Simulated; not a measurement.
# Sr4Fe2F2O5, r2SCAN: a self-consistent calculation at fixed positions

Program: an electronic-structure code (development build), plane waves with its own PAW datasets. The cell is a crystal's, with a point defect. It was generated, and needn't be a real material.

## Input

Lengths are in Å, energies in eV and positions fractional. Keys for the starting density, mixing and convergence are left out.

```yaml
crystal:
  lattice:
    - [3.80335, -0.012958, -0.072877]
    - [-0.012958, 3.872808, -0.056215]
    - [-0.248326, -0.19155, 13.497598]
  atoms:
    - { symbol: Sr, position: [0.244993, 0.299089, 0.113104] }
    - { symbol: Sr, position: [0.779093, 0.733906, 0.882561] }
    - { symbol: Sr, position: [0.288646, 0.235701, 0.389418] }
    - { symbol: Sr, position: [0.654742, 0.839638, 0.596599] }
    - { symbol: Fe, position: [0.728843, 0.735469, 0.281636] }
    - { symbol: Fe, position: [0.225347, 0.321604, 0.726692] }
    - { symbol: F, position: [0.744571, 0.765153, 0.056882] }
    - { symbol: F, position: [0.247997, 0.243804, 0.928714] }
    - { symbol: O, position: [0.20088, 0.780381, 0.255854] }
    - { symbol: O, position: [0.745978, 0.239774, 0.756881] }
    - { symbol: O, position: [0.229484, 0.747512, 0.749106] }
    - { symbol: O, position: [0.785316, 0.690301, 0.421011] }
    - { symbol: O, position: [0.268281, 0.177239, 0.589716] }
kpoints:
  mp_grid: { grid: [5, 5, 2], shift: [0.5, 0.5, 0.5] }
magnetization:
  spin_polarized: false
scf:
  occupations: { method: fermi_dirac, width: 0.0501 }
  lower_state_search: "off"
hamiltonian:
  pseudopotentials: { kind: paw }
  xc: r2scan
total_charge: 1
basis:
  ecutwfc: 500
```

## Result

- Free energy: -27674.5583 eV per cell, -2128.8122 eV per atom (its zero depends on the PAW datasets)
- Energy extrapolated to zero smearing: -27674.5045 eV per cell
- Valence electrons: 115
- k-points at the start of the run: 25
- Spin: not polarised

Electrons near each atom are the smooth valence density's integral over a sphere (radii in Å: Sr 1.40, Fe 1.40, F 0.96, O 0.95). The spheres may overlap, only waves up to 11 Å⁻¹ are summed, and the values aren't ionic charges.

| Atom | Electrons |
|---|---|
| Sr 1 | 7.94 |
| Sr 2 | 8.04 |
| Sr 3 | 8.05 |
| Sr 4 | 8.38 |
| Fe 5 | 16.04 |
| Fe 6 | 16.70 |
| F 7 | 6.71 |
| F 8 | 6.70 |
| O 9 | 5.67 |
| O 10 | 5.65 |
| O 11 | 5.74 |
| O 12 | 5.63 |
| O 13 | 5.73 |

Long-wave Fourier components of the smooth valence density, as its integral over the cell times exp(-iG·r), in electrons:

| h k l | d, Å | Re | Im |
|---|---|---|---|
| 0 0 1 | 13.486 | -3.85 | 6.57 |
| 0 0 2 | 6.743 | -23.6 | 3.30 |
| 0 0 3 | 4.495 | 15.4 | -5.10 |
| 0 1 0 | 3.872 | -2.95 | 5.88 |
| 1 0 0 | 3.801 | -0.74 | -5.48 |
| 0 1 -1 | 3.750 | -27.0 | -0.17 |
| 1 0 -1 | 3.695 | -11.5 | -1.34 |
| 0 1 1 | 3.693 | 20.6 | -1.63 |
| 1 0 1 | 3.623 | 19.4 | 1.47 |
| 0 1 -2 | 3.400 | 14.0 | -0.15 |
| 0 0 4 | 3.372 | 8.11 | -5.07 |
| 1 0 -2 | 3.366 | 6.31 | 3.46 |
| 0 1 2 | 3.316 | -1.58 | -7.22 |
| 1 0 2 | 3.259 | -12.3 | 8.94 |

This state isn't known to be the ground state.
